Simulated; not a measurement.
# S2Ag4, a composed functional: a self-consistent calculation at fixed positions

Program: an electronic-structure code (development build), plane waves with its own PAW datasets. The cell is a known structure type with other elements put in, at an estimated volume. It was generated, and needn't be a real material.

## Input

Lengths are in Å, energies in eV and positions fractional. Keys for the starting density, mixing and convergence are left out.

```yaml
crystal:
  lattice:
    - [5.1102, 0.0, 0.0]
    - [0.0, 5.1102, 0.0]
    - [0.0, 0.0, 5.1102]
  atoms:
    - { symbol: S, position: [0.0, 0.0, 0.0] }
    - { symbol: S, position: [0.5, 0.5, 0.5] }
    - { symbol: Ag, position: [0.25, 0.25, 0.25] }
    - { symbol: Ag, position: [0.25, 0.75, 0.75] }
    - { symbol: Ag, position: [0.75, 0.75, 0.25] }
    - { symbol: Ag, position: [0.75, 0.25, 0.75] }
kpoints:
  mp_grid: { grid: [2, 2, 2], shift: [0, 0, 0] }
magnetization:
  spin_polarized: false
scf:
  occupations: { method: methfessel_paxton, width: 0.0168 }
hamiltonian:
  pseudopotentials: { kind: paw }
  xc: { exchange: pbe, correlation: pbe, exx: { coeff: 0.171 } }
basis:
  ecutwfc: 420
```

## Result

The hybrid ran on the mesh above. Its free energy and density were then corrected to a 4×4×4 mesh, by adding the change that a PBE run showed between the two meshes.

- Free energy: -32174.2305 eV per cell, -5362.3718 eV per atom (its zero depends on the PAW datasets)
- Valence electrons: 88
- k-points at the start of the run: 4
- Spin: not polarised

Electrons near each atom are the smooth valence density's integral over a sphere (radii in Å: S 1.32, Ag 1.40). The spheres may overlap, only waves up to 11 Å⁻¹ are summed, and the values aren't ionic charges.

| Atom | Electrons |
|---|---|
| S 1 | 5.94 |
| S 2 | 5.94 |
| Ag 3 | 18.34 |
| Ag 4 | 18.34 |
| Ag 5 | 18.34 |
| Ag 6 | 18.34 |

Long-wave Fourier components of the smooth valence density, as the integral over the cell of the density times exp(-iG·r), in electrons:

| h k l | d, Å | Re | Im |
|---|---|---|---|
| 0 1 1 | 3.614 | 6.83 | 0.00 |
| 0 1 -1 | 3.614 | 6.83 | 0.00 |
| 1 0 1 | 3.614 | 6.83 | 0.00 |
| 1 0 -1 | 3.614 | 6.83 | 0.00 |
| 1 1 0 | 3.614 | 6.83 | 0.00 |
| 1 -1 0 | 3.614 | 6.83 | 0.00 |
| 1 1 1 | 2.950 | 0.00 | 50.0 |
| 1 1 -1 | 2.950 | 0.00 | -50.0 |
| 1 -1 1 | 2.950 | 0.00 | -50.0 |
| 1 -1 -1 | 2.950 | 0.00 | 50.0 |
| 0 0 2 | 2.555 | -40.6 | 0.00 |
| 0 2 0 | 2.555 | -40.6 | 0.00 |
| 2 0 0 | 2.555 | -40.6 | 0.00 |
| 1 1 2 | 2.086 | 1.93 | 0.00 |

This state isn't known to be the ground state.
